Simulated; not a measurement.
# ZnPtC6N6, a composed functional: a self-consistent calculation at fixed positions

Program: an electronic-structure code (development build), plane waves with its own PAW datasets. The cell is strained, with displaced atoms. It was generated, and needn't be a real material.

## Input

Lengths are in Å, energies in eV and positions fractional. Keys for the starting density, mixing and convergence are left out.

```yaml
crystal:
  lattice:
    - [0.06587597, 5.24764007, 5.24716926]
    - [5.30707272, 0.02123992, 5.29180531]
    - [5.28104878, 5.26625219, 0.04726385]
  atoms:
    - { symbol: Zn, position: [0.54020638, 0.47747781, 0.49024297] }
    - { symbol: Pt, position: [0.98172231, 0.024894, 0.98847989] }
    - { symbol: C, position: [0.20313686, 0.17992052, 0.8126502] }
    - { symbol: C, position: [0.77928998, 0.80919853, 0.22853634] }
    - { symbol: C, position: [0.83299978, 0.1867633, 0.19364066] }
    - { symbol: C, position: [0.19728169, 0.79303151, 0.8218541] }
    - { symbol: C, position: [0.19403398, 0.8046343, 0.18670437] }
    - { symbol: C, position: [0.81402141, 0.19285382, 0.81413476] }
    - { symbol: "N", position: [0.29765604, 0.28167205, 0.70907268] }
    - { symbol: "N", position: [0.70941068, 0.70367573, 0.29038924] }
    - { symbol: "N", position: [0.72296482, 0.29646323, 0.29160092] }
    - { symbol: "N", position: [0.30463737, 0.71182648, 0.67453754] }
    - { symbol: "N", position: [0.28863327, 0.71449255, 0.30944525] }
    - { symbol: "N", position: [0.70788925, 0.2820072, 0.73064968] }
kpoints:
  mp_grid: { grid: [3, 3, 3], shift: [0.5, 0.5, 0.5] }
magnetization:
  spin_polarized: false
scf:
  occupations: { method: gaussian, width: 0.0118 }
  lower_state_search: "off"
hamiltonian:
  pseudopotentials: { kind: paw }
  xc: { exchange: rpw86, correlation: pbe }
basis:
  ecutwfc: 420
```

## Result

- Free energy: -19795.5842 eV per cell, -1413.9703 eV per atom (its zero depends on the PAW datasets)
- Energy extrapolated to zero smearing: -19795.5842 eV per cell
- Valence electrons: 84
- k-points at the start of the run: 14
- Spin: not polarised

Electrons near each atom are the smooth valence density's integral over a sphere (radii in Å: Zn 1.40, Pt 1.40, C 1.06, N 1.02). The spheres may overlap, only waves up to 11 Å⁻¹ are summed, and the values aren't ionic charges.

| Atom | Electrons |
|---|---|
| Zn 1 | 11.35 |
| Pt 2 | 17.80 |
| C 3 | 5.25 |
| C 4 | 5.49 |
| C 5 | 5.00 |
| C 6 | 4.35 |
| C 7 | 4.63 |
| C 8 | 5.68 |
| N 9 | 5.66 |
| N 10 | 5.92 |
| N 11 | 5.52 |
| N 12 | 5.13 |
| N 13 | 5.31 |
| N 14 | 5.79 |

Long-wave Fourier components of the smooth valence density, as its integral over the cell times exp(-iG·r), in electrons:

| h k l | d, Å | Re | Im |
|---|---|---|---|
| 1 1 1 | 6.115 | 3.94 | 0.95 |
| 0 1 0 | 6.082 | 5.51 | -3.70 |
| 0 0 1 | 6.042 | 4.13 | 0.07 |
| 1 0 0 | 6.014 | 4.89 | 4.40 |
| 0 1 1 | 5.260 | 43.7 | -1.01 |
| 1 0 1 | 5.246 | 42.9 | 0.45 |
| 1 1 0 | 5.245 | 42.9 | -3.49 |
| 1 2 1 | 3.747 | 13.8 | -1.72 |
| 1 1 2 | 3.729 | 15.0 | 2.29 |
| 2 1 1 | 3.710 | 12.6 | -1.85 |
| 0 1 -1 | 3.708 | 12.4 | -4.54 |
| 1 -1 0 | 3.701 | 12.2 | 0.57 |
| 1 0 -1 | 3.682 | 13.2 | -0.69 |
| 1 2 2 | 3.193 | 5.21 | -1.07 |

This state isn't known to be the ground state.
